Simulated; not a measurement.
# PbCl6, PBE0: a self-consistent calculation at fixed positions

Program: an electronic-structure code (development build), plane waves with its own PAW datasets. The system is an isolated atom, molecule or cluster in a periodic box.

## Input

Lengths are in Å, energies in eV and positions fractional. Keys for the starting density, mixing and convergence are left out.

```yaml
crystal:
  lattice:
    - [11.856179, 0.0, 0.0]
    - [0.0, 12.617618, 0.0]
    - [0.0, 0.0, 12.706021]
  atoms:
    - { symbol: Pb, position: [0.500706052, 0.500768236, 0.505146681] }
    - { symbol: Cl, position: [0.365658424, 0.392814609, 0.597481128] }
    - { symbol: Cl, position: [0.608447369, 0.343591941, 0.464372681] }
    - { symbol: Cl, position: [0.634341576, 0.60753153, 0.411486629] }
    - { symbol: Cl, position: [0.391431311, 0.656408059, 0.543991745] }
    - { symbol: Cl, position: [0.607520966, 0.521154065, 0.658798637] }
    - { symbol: Cl, position: [0.392481796, 0.48213499, 0.341201363] }
kpoints:
  mp_grid: { grid: [1, 1, 1], shift: [0, 0, 0] }
magnetization:
  spin_polarized: false
scf:
  occupations: { method: gaussian, width: 0.0286 }
hamiltonian:
  pseudopotentials: { kind: paw }
  xc: pbe0
basis:
  ecutwfc: 420
```

## Result

- Free energy: -18387.7250 eV per cell, -2626.8179 eV per atom (its zero depends on the PAW datasets)
- Valence electrons: 56
- k-points at the start of the run: 1
- Spin: not polarised

Electrons near each atom are the smooth valence density's integral over a sphere (radii in Å: Pb 1.40, Cl 1.28). The spheres may overlap, only waves up to 11 Å⁻¹ are summed, and the values aren't ionic charges.

| Atom | Electrons |
|---|---|
| Pb 1 | 12.25 |
| Cl 2 | 6.12 |
| Cl 3 | 6.11 |
| Cl 4 | 6.12 |
| Cl 5 | 6.12 |
| Cl 6 | 6.16 |
| Cl 7 | 6.09 |

Long-wave Fourier components of the smooth valence density, as its integral over the cell times exp(-iG·r), in electrons:

| h k l | d, Å | Re | Im |
|---|---|---|---|
| 0 0 1 | 12.706 | -44.8 | 1.09 |
| 0 1 0 | 12.618 | -44.6 | 0.21 |
| 1 0 0 | 11.856 | -42.9 | 0.05 |
| 0 1 1 | 8.953 | 35.5 | -1.02 |
| 0 1 -1 | 8.953 | 34.5 | 0.62 |
| 1 0 1 | 8.668 | 35.3 | -1.11 |
| 1 0 -1 | 8.668 | 34.3 | 0.61 |
| 1 1 0 | 8.640 | 34.5 | -0.20 |
| 1 -1 0 | 8.640 | 35.0 | 0.13 |
| 1 1 1 | 7.145 | -27.1 | 0.96 |
| 1 1 -1 | 7.145 | -30.2 | -0.31 |
| 1 -1 1 | 7.145 | -25.5 | 0.74 |
| 1 -1 -1 | 7.145 | -28.0 | -0.67 |
| 0 0 2 | 6.353 | 21.9 | -1.58 |

This state isn't known to be the ground state.
